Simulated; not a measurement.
# Rh4Bi4, PBE: a self-consistent calculation at fixed positions

Program: an electronic-structure code (development build), plane waves with its own PAW datasets. The cell is strained, with displaced atoms. It was generated, and needn't be a real material.

## Input

Lengths are in Å, energies in eV and positions fractional. Keys for the starting density, mixing and convergence are left out.

```yaml
crystal:
  lattice:
    - [4.102891, -0.017824, -5.680492]
    - [-2.04952, 3.562743, 0.012551]
    - [4.091333, 0.015597, 5.672136]
  atoms:
    - { symbol: Rh, position: [0.024823, 0.998681, 0.015945] }
    - { symbol: Rh, position: [0.506742, 0.045943, 0.495942] }
    - { symbol: Rh, position: [0.268734, 0.014732, 0.757768] }
    - { symbol: Rh, position: [0.743427, 0.035099, 0.223185] }
    - { symbol: Bi, position: [0.030132, 0.665886, 0.269491] }
    - { symbol: Bi, position: [0.520533, 0.648202, 0.773139] }
    - { symbol: Bi, position: [0.466875, 0.396126, 0.200915] }
    - { symbol: Bi, position: [0.949901, 0.303413, 0.683665] }
kpoints:
  mp_grid: { grid: [3, 5, 3], shift: [0.5, 0.0, 0.0] }
magnetization:
  spin_polarized: false
scf:
  occupations: { method: fermi_dirac, width: 0.0833 }
  lower_state_search: "off"
hamiltonian:
  pseudopotentials: { kind: paw }
  xc: pbe
basis:
  ecutwfc: 420
```

## Result

- Free energy: -75198.3214 eV per cell, -9399.7902 eV per atom (its zero depends on the PAW datasets)
- Energy extrapolated to zero smearing: -75198.2692 eV per cell
- Valence electrons: 128
- k-points at the start of the run: 23
- Spin: not polarised

Electrons near each atom are the smooth valence density's integral over a sphere (radii in Å: Rh 1.40, Bi 1.40). The spheres may overlap, only waves up to 11 Å⁻¹ are summed, and the values aren't ionic charges.

| Atom | Electrons |
|---|---|
| Rh 1 | 16.38 |
| Rh 2 | 16.39 |
| Rh 3 | 16.42 |
| Rh 4 | 16.44 |
| Bi 5 | 13.00 |
| Bi 6 | 13.01 |
| Bi 7 | 13.01 |
| Bi 8 | 12.90 |

Long-wave Fourier components of the smooth valence density, as its integral over the cell times exp(-iG·r), in electrons:

| h k l | d, Å | Re | Im |
|---|---|---|---|
| 0 0 1 | 6.024 | 2.22 | -2.21 |
| 1 0 0 | 6.018 | -3.02 | -1.07 |
| 1 0 -1 | 5.676 | -1.74 | 1.17 |
| 1 -1 0 | 3.872 | -0.13 | -2.39 |
| 0 1 -1 | 3.857 | 0.11 | 2.86 |
| 0 1 0 | 3.562 | 27.2 | -6.13 |
| 1 -1 1 | 3.553 | 29.1 | 1.19 |
| 1 0 1 | 3.551 | 31.7 | -5.60 |
| 1 0 -2 | 3.341 | -2.81 | 3.90 |
| 2 0 -1 | 3.338 | 3.11 | -1.40 |
| 1 -1 -1 | 3.025 | 25.9 | -1.03 |
| 2 -1 0 | 3.018 | -26.8 | -6.37 |
| 0 0 2 | 3.012 | -26.6 | -10.4 |
| 1 1 -1 | 3.009 | -24.5 | 2.88 |

This state isn't known to be the ground state.
